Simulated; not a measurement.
# CuCl3Cs, PBEsol +U: a self-consistent calculation at fixed positions

Program: an electronic-structure code (development build), plane waves with its own PAW datasets. The cell is a known structure type with other elements put in, at an estimated volume. It was generated, and needn't be a real material.

## Input

Lengths are in Å, energies in eV and positions fractional. Keys for the starting density, mixing and convergence are left out.

```yaml
crystal:
  lattice:
    - [4.99865227, 0.0, 0.0]
    - [0.0, 4.99865227, 0.0]
    - [0.0, 0.0, 4.99865227]
  atoms:
    - { symbol: Cu, position: [0.0, 0.0, 0.0], spin: 1.0 }
    - { symbol: Cl, position: [0.5, 0.0, 0.0] }
    - { symbol: Cl, position: [0.0, 0.5, 0.0] }
    - { symbol: Cl, position: [0.0, 0.0, 0.5] }
    - { symbol: Cs, position: [0.5, 0.5, 0.5] }
kpoints:
  mp_grid: { grid: [4, 4, 4], shift: [0.5, 0.5, 0.5] }
magnetization:
  spin_polarized: true
scf:
  occupations: { method: fermi_dirac }
hamiltonian:
  pseudopotentials: { kind: paw }
  xc: pbesol
  hubbard:
    projectors: all-electron-ortho-atomic
    sites: [{ species: Cu, l: d, u_eff: 6.91 }]
basis:
  ecutwfc: 420
```

## Result

- Free energy: -15361.4419 eV per cell, -3072.2884 eV per atom (its zero depends on the PAW datasets)
- Energy extrapolated to zero smearing: -15361.4059 eV per cell
- Valence electrons: 49
- k-points at the start of the run: 4
- Spin: collinear, with every site's spin moment under 0.01 μB

Electrons near each atom are the smooth valence density's integral over a sphere (radii in Å: Cu 1.40, Cl 1.28, Cs 1.40). The spheres may overlap, only waves up to 11 Å⁻¹ are summed, and the values aren't ionic charges.

| Atom | Electrons |
|---|---|
| Cu 1 | 18.27 |
| Cl 2 | 6.14 |
| Cl 3 | 6.14 |
| Cl 4 | 6.14 |
| Cs 5 | 6.74 |

Eigenvalues of the Hubbard occupation matrices (spin up; spin down):

- Cu 1 3d: 0.94 0.94 1.00 1.00 1.00; 0.94 0.94 1.00 1.00 1.00

Long-wave Fourier components of the smooth valence density, as the integral over the cell of the density times exp(-iG·r), in electrons:

| h k l | d, Å | Re | Im |
|---|---|---|---|
| 0 0 1 | 4.999 | 16.6 | 0.00 |
| 0 1 0 | 4.999 | 16.6 | 0.00 |
| 1 0 0 | 4.999 | 16.6 | 0.00 |
| 0 1 1 | 3.535 | 15.1 | 0.00 |
| 0 1 -1 | 3.535 | 15.1 | 0.00 |
| 1 0 1 | 3.535 | 15.1 | 0.00 |
| 1 0 -1 | 3.535 | 15.1 | 0.00 |
| 1 1 0 | 3.535 | 15.1 | 0.00 |
| 1 -1 0 | 3.535 | 15.1 | 0.00 |
| 1 1 1 | 2.886 | 1.68 | 0.00 |
| 1 1 -1 | 2.886 | 1.68 | 0.00 |
| 1 -1 1 | 2.886 | 1.68 | 0.00 |
| 1 -1 -1 | 2.886 | 1.68 | 0.00 |
| 0 0 2 | 2.499 | 22.7 | 0.00 |

This state isn't known to be the ground state.
